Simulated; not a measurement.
# Au2W, r2SCAN: a self-consistent calculation at fixed positions

Program: an electronic-structure code (development build), plane waves with its own PAW datasets. The cell is a known structure type with other elements put in, then strained and with its atoms displaced. It was generated, and needn't be a real material.

## Input

Lengths are in Å, energies in eV and positions fractional. Keys for the starting density, mixing and convergence are left out.

```yaml
crystal:
  lattice:
    - [-0.009958, 3.251184, 0.007282]
    - [3.318852, -0.009958, -0.052332]
    - [1.719011, 1.611629, -4.202767]
  atoms:
    - { symbol: Au, position: [0.324785, 0.328028, 0.339306] }
    - { symbol: Au, position: [0.695986, 0.687884, 0.656251] }
    - { symbol: W, position: [0.988483, 0.014746, 0.997455] }
kpoints:
  mp_grid: { grid: [6, 6, 4], shift: [0.0, 0.5, 0.0] }
magnetization:
  spin_polarized: false
scf:
  occupations: { method: fermi_dirac, width: 0.0505 }
  lower_state_search: "off"
hamiltonian:
  pseudopotentials: { kind: paw }
  xc: r2scan
basis:
  ecutwfc: 500
```

## Result

- Free energy: -36721.7162 eV per cell, -12240.5721 eV per atom (its zero depends on the PAW datasets)
- Energy extrapolated to zero smearing: -36721.7045 eV per cell
- Valence electrons: 52
- k-points at the start of the run: 72
- Spin: not polarised

Electrons near each atom are the smooth valence density's integral over a sphere (radii in Å: Au 1.40, W 1.40). The spheres may overlap, only waves up to 11 Å⁻¹ are summed, and the values aren't ionic charges.

| Atom | Electrons |
|---|---|
| Au 1 | 18.36 |
| Au 2 | 18.37 |
| W 3 | 12.53 |

Long-wave Fourier components of the smooth valence density, as its integral over the cell times exp(-iG·r), in electrons:

| h k l | d, Å | Re | Im |
|---|---|---|---|
| 0 0 1 | 4.179 | -6.02 | -0.07 |
| 0 1 1 | 3.117 | -5.12 | -0.13 |
| 0 1 0 | 3.051 | -2.68 | -0.19 |
| 1 0 0 | 3.034 | -1.88 | 1.15 |
| 1 0 1 | 3.026 | -5.75 | 1.34 |
| 1 -1 0 | 2.329 | 22.7 | 0.56 |
| 1 1 1 | 2.315 | 22.3 | -1.78 |
| 0 1 2 | 2.167 | 20.5 | -0.63 |
| 1 0 -1 | 2.120 | 19.6 | -0.96 |
| 1 0 2 | 2.111 | 19.7 | -0.12 |
| 0 1 -1 | 2.101 | 19.3 | -1.43 |
| 0 0 2 | 2.089 | -1.97 | -0.04 |
| 1 -1 -1 | 2.056 | -4.42 | 0.86 |
| 1 1 2 | 2.041 | -1.94 | 0.57 |

This state isn't known to be the ground state.
